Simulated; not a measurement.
# Mg2Pd4Tb4, PBE: a self-consistent calculation at fixed positions

Program: an electronic-structure code (development build), plane waves with its own PAW datasets. The cell is disordered. It was generated, and needn't be a real material.

## Input

Lengths are in Å, energies in eV and positions fractional. Keys for the starting density, mixing and convergence are left out.

```yaml
crystal:
  lattice:
    - [6.587203, -0.268955, -0.470396]
    - [-0.466804, 5.659807, 0.394992]
    - [1.092909, 0.328414, 6.489727]
  atoms:
    - { symbol: Mg, position: [0.967019, 0.006744, 0.629677] }
    - { symbol: Mg, position: [0.106385, 0.018574, 0.237784] }
    - { symbol: Pd, position: [0.622359, 0.480786, 0.079396] }
    - { symbol: Pd, position: [0.182058, 0.252808, 0.876063] }
    - { symbol: Pd, position: [0.271382, 0.769191, 0.512235] }
    - { symbol: Pd, position: [0.714296, 0.469734, 0.699788] }
    - { symbol: Tb, position: [0.968938, 0.475161, 0.316846] }
    - { symbol: Tb, position: [0.387283, 0.293956, 0.466237] }
    - { symbol: Tb, position: [0.665258, 0.926374, 0.26856] }
    - { symbol: Tb, position: [0.30401, 0.752022, 0.945341] }
kpoints:
  mp_grid: { grid: [3, 3, 3], shift: [0.5, 0.5, 0.0] }
magnetization:
  spin_polarized: false
scf:
  occupations: { method: fermi_dirac }
  lower_state_search: "off"
hamiltonian:
  pseudopotentials: { kind: paw }
  xc: pbe
basis:
  ecutwfc: 420
```

## Result

- Free energy: -71495.4257 eV per cell, -7149.5426 eV per atom (its zero depends on the PAW datasets)
- Energy extrapolated to zero smearing: -71493.7571 eV per cell
- Valence electrons: 168
- k-points at the start of the run: 14
- Spin: not polarised

Electrons near each atom are the smooth valence density's integral over a sphere (radii in Å: Mg 1.40, Pd 1.40, Tb 1.40). The spheres may overlap, only waves up to 11 Å⁻¹ are summed, and the values aren't ionic charges.

| Atom | Electrons |
|---|---|
| Mg 1 | 9.02 |
| Mg 2 | 9.36 |
| Pd 3 | 17.29 |
| Pd 4 | 17.22 |
| Pd 5 | 17.37 |
| Pd 6 | 17.13 |
| Tb 7 | 16.99 |
| Tb 8 | 16.99 |
| Tb 9 | 16.91 |
| Tb 10 | 16.89 |

Long-wave Fourier components of the smooth valence density, as its integral over the cell times exp(-iG·r), in electrons:

| h k l | d, Å | Re | Im |
|---|---|---|---|
| 1 0 0 | 6.518 | -5.10 | -16.5 |
| 0 0 1 | 6.515 | -10.3 | -11.8 |
| 0 1 0 | 5.607 | -17.8 | -1.22 |
| 1 0 1 | 4.878 | 7.96 | 2.05 |
| 1 -1 0 | 4.575 | 6.13 | -11.4 |
| 0 1 1 | 4.521 | 0.03 | -5.56 |
| 1 0 -1 | 4.378 | -18.8 | 1.15 |
| 0 1 -1 | 4.023 | -13.2 | 9.65 |
| 1 1 0 | 3.987 | 13.5 | -24.2 |
| 1 -1 -1 | 3.780 | -0.56 | -1.99 |
| 1 -1 1 | 3.709 | 15.5 | 16.5 |
| 1 1 1 | 3.653 | 17.3 | 0.23 |
| 2 0 0 | 3.259 | -24.7 | -14.2 |
| 0 0 2 | 3.258 | 1.88 | 9.29 |

This state isn't known to be the ground state.
